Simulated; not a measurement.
# Mg11ZnN4F12, PBEsol: a self-consistent calculation at fixed positions

Program: an electronic-structure code (development build), plane waves with its own PAW datasets. The cell is a crystal's, with a point defect. It was generated, and needn't be a real material. It carries a charge of +2 e.

## Input

Lengths are in Å, energies in eV and positions fractional. Keys for the starting density, mixing and convergence are left out.

```yaml
crystal:
  lattice:
    - [8.290612, 4.223719, 0.012517]
    - [0.045825, 8.355788, 0.080289]
    - [-0.013814, 0.040144, 4.180352]
  atoms:
    - { symbol: Mg, position: [0.00122, 0.269475, 0.496185] }
    - { symbol: Mg, position: [0.993317, 0.771691, 0.496264] }
    - { symbol: Mg, position: [0.521592, 0.983691, 0.533102] }
    - { symbol: Mg, position: [0.502352, 0.50171, 0.448442] }
    - { symbol: Mg, position: [0.262646, 0.372048, 0.574645] }
    - { symbol: Mg, position: [0.26792, 0.864985, 0.520637] }
    - { symbol: Mg, position: [0.74362, 0.132542, 0.53294] }
    - { symbol: Zn, position: [0.7602, 0.611335, 0.497304] }
    - { symbol: Mg, position: [0.281323, 0.082849, 0.041572] }
    - { symbol: Mg, position: [0.240093, 0.614602, 0.964255] }
    - { symbol: Mg, position: [0.758227, 0.386586, 0.003606] }
    - { symbol: Mg, position: [0.783126, 0.865119, 0.997286] }
    - { symbol: "N", position: [0.262367, 0.114581, 0.524675] }
    - { symbol: "N", position: [0.242621, 0.662477, 0.489578] }
    - { symbol: "N", position: [0.755187, 0.362531, 0.432529] }
    - { symbol: "N", position: [0.754811, 0.883293, 0.51889] }
    - { symbol: F, position: [0.234568, 0.373339, 0.014973] }
    - { symbol: F, position: [0.236513, 0.873121, 0.008092] }
    - { symbol: F, position: [0.777292, 0.101269, 0.962222] }
    - { symbol: F, position: [0.748765, 0.615035, 0.980712] }
    - { symbol: F, position: [0.995582, 0.223991, 0.034428] }
    - { symbol: F, position: [0.982845, 0.760637, 0.014165] }
    - { symbol: F, position: [0.471771, 0.02854, 0.96638] }
    - { symbol: F, position: [0.498233, 0.522919, 0.00195] }
    - { symbol: F, position: [0.023502, 0.998354, 0.535284] }
    - { symbol: F, position: [0.994649, 0.518376, 0.584058] }
    - { symbol: F, position: [0.481717, 0.280945, 0.470647] }
    - { symbol: F, position: [0.46681, 0.754964, 0.46622] }
kpoints:
  mp_grid: { grid: [2, 3, 4], shift: [0.0, 0.5, 0.5] }
magnetization:
  spin_polarized: false
scf:
  occupations: { method: fermi_dirac }
  lower_state_search: "off"
hamiltonian:
  pseudopotentials: { kind: paw }
  xc: pbesol
total_charge: 2
basis:
  ecutwfc: 420
```

## Result

- Free energy: -35475.0085 eV per cell, -1266.9646 eV per atom (its zero depends on the PAW datasets)
- Energy extrapolated to zero smearing: -35474.7748 eV per cell
- Valence electrons: 224
- k-points at the start of the run: 12
- Spin: not polarised

Electrons near each atom are the smooth valence density's integral over a sphere (radii in Å: Mg 1.40, Zn 1.40, N 1.02, F 0.96). The spheres may overlap, only waves up to 11 Å⁻¹ are summed, and the values aren't ionic charges.

| Atom | Electrons |
|---|---|
| Mg 1 | 9.54 |
| Mg 2 | 9.82 |
| Mg 3 | 9.78 |
| Mg 4 | 10.00 |
| Mg 5 | 9.85 |
| Mg 6 | 11.09 |
| Mg 7 | 9.88 |
| Zn 8 | 11.53 |
| Mg 9 | 10.59 |
| Mg 10 | 9.54 |
| Mg 11 | 10.17 |
| Mg 12 | 10.65 |
| N 13 | 4.84 |
| N 14 | 4.90 |
| N 15 | 4.95 |
| N 16 | 4.97 |
| F 17 | 6.74 |
| F 18 | 6.74 |
| F 19 | 6.76 |
| F 20 | 6.74 |
| F 21 | 6.72 |
| F 22 | 6.83 |
| F 23 | 6.82 |
| F 24 | 6.73 |
| F 25 | 6.72 |
| F 26 | 6.73 |
| F 27 | 6.76 |
| F 28 | 6.80 |

Long-wave Fourier components of the smooth valence density, as the integral over the cell of the density times exp(-iG·r), in electrons:

| h k l | d, Å | Re | Im |
|---|---|---|---|
| 1 0 0 | 8.267 | 2.55 | 0.33 |
| 1 1 0 | 7.490 | 2.55 | -2.76 |
| 0 1 0 | 7.423 | 0.18 | 5.81 |
| 2 1 0 | 4.624 | -0.61 | 2.15 |
| 1 -1 0 | 4.577 | 0.69 | -7.03 |
| 0 0 1 | 4.180 | -23.7 | 6.35 |
| 1 2 0 | 4.177 | -21.2 | 4.75 |
| 2 0 0 | 4.134 | -25.4 | 15.1 |
| 2 2 0 | 3.745 | -5.17 | -3.98 |
| 1 0 -1 | 3.740 | 2.81 | -5.26 |
| 1 0 1 | 3.720 | 5.40 | 3.41 |
| 0 2 0 | 3.712 | 5.81 | 2.20 |
| 0 1 1 | 3.674 | 0.73 | 2.07 |
| 1 1 1 | 3.672 | -9.27 | -6.02 |

This state isn't known to be the ground state.
